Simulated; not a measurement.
# Fe2F6, PBEsol: a self-consistent calculation at fixed positions

Program: an electronic-structure code (development build), plane waves with its own PAW datasets. The cell is strained, with displaced atoms. It was generated, and needn't be a real material.

## Input

Lengths are in Å, energies in eV and positions fractional. Keys for the starting density, mixing and convergence are left out.

```yaml
crystal:
  lattice:
    - [4.842252, -0.054006, -2.0e-06]
    - [-2.436719, 1.359777, 4.510363]
    - [-2.374355, -4.06821, 0.030731]
  atoms:
    - { symbol: Fe, position: [0.020075, 0.988327, 0.006752], spin: 4, spin_axis: [-0.71969, -0.4545, -0.52486] }
    - { symbol: Fe, position: [0.001646, 0.503504, 0.488524], spin: 4, spin_axis: [0.96372, -0.06706, 0.25836] }
    - { symbol: F, position: [0.871712, 0.249391, 0.751449] }
    - { symbol: F, position: [0.135064, 0.246047, 0.395483] }
    - { symbol: F, position: [0.489332, 0.23995, 0.108253] }
    - { symbol: F, position: [0.129781, 0.751658, 0.257582] }
    - { symbol: F, position: [0.858681, 0.743921, 0.594467] }
    - { symbol: F, position: [0.511407, 0.766057, 0.898537] }
kpoints:
  mp_grid: { grid: [5, 4, 5], shift: [0.0, 0.5, 0.0] }
magnetization:
  noncollinear: true
  spin_orbit: false
scf:
  occupations: { method: gaussian, width: 0.0908 }
hamiltonian:
  pseudopotentials: { kind: paw }
  xc: pbesol
basis:
  ecutwfc: 420
```

## Result

- Free energy: -13700.2482 eV per cell, -1712.5310 eV per atom (its zero depends on the PAW datasets)
- Energy extrapolated to zero smearing: -13700.2482 eV per cell
- Valence electrons: 74
- k-points at the start of the run: 50
- Spin: spinor wavefunctions
- Total spin moment of the cell: about (0.0, 0.0, 0.0) μB

Electrons near each atom are the smooth valence density's integral over a sphere (radii in Å: Fe 1.40, F 0.96). The spheres may overlap, only waves up to 11 Å⁻¹ are summed, and the values aren't ionic charges. The spin moments are the program's own, under a smooth weight round each atom that overlaps its neighbours', so an atom can show some of a neighbour's spin and they needn't add up to the total.

| Atom | Electrons | Spin moment (x, y, z), μB |
|---|---|---|
| Fe 1 | 16.47 | -3.39, -0.78, -1.58 |
| Fe 2 | 16.49 | 3.39, 0.78, 1.58 |
| F 3 | 6.72 | 0.05, 0.01, 0.02 |
| F 4 | 6.72 | 0.07, 0.02, 0.03 |
| F 5 | 6.74 | -0.13, -0.03, -0.06 |
| F 6 | 6.81 | 0.01, 0.00, 0.00 |
| F 7 | 6.73 | 0.03, 0.01, 0.01 |
| F 8 | 6.70 | -0.02, 0.00, -0.01 |

Long-wave Fourier components of the smooth valence density, as its integral over the cell times exp(-iG·r), in electrons:

| h k l | d, Å | Re | Im |
|---|---|---|---|
| 0 1 0 | 4.520 | 1.01 | 1.18 |
| 1 -1 0 | 4.012 | 0.09 | -2.68 |
| 1 0 -1 | 3.940 | -1.40 | 0.02 |
| 0 0 1 | 3.935 | -0.45 | -1.89 |
| 1 0 0 | 3.588 | 28.0 | -1.48 |
| 1 -1 -1 | 3.537 | 27.5 | -1.55 |
| 0 1 -1 | 3.482 | 26.8 | 0.01 |
| 1 -2 0 | 2.631 | 16.6 | -1.82 |
| 0 1 1 | 2.630 | 19.3 | 0.38 |
| 1 1 -1 | 2.610 | 16.2 | -1.14 |
| 2 -1 -1 | 2.421 | 5.97 | -3.50 |
| 1 -1 1 | 2.401 | 4.66 | -1.34 |
| 1 0 -2 | 2.355 | 5.91 | -2.08 |
| 1 1 0 | 2.288 | -1.72 | -0.55 |

This state isn't known to be the ground state.
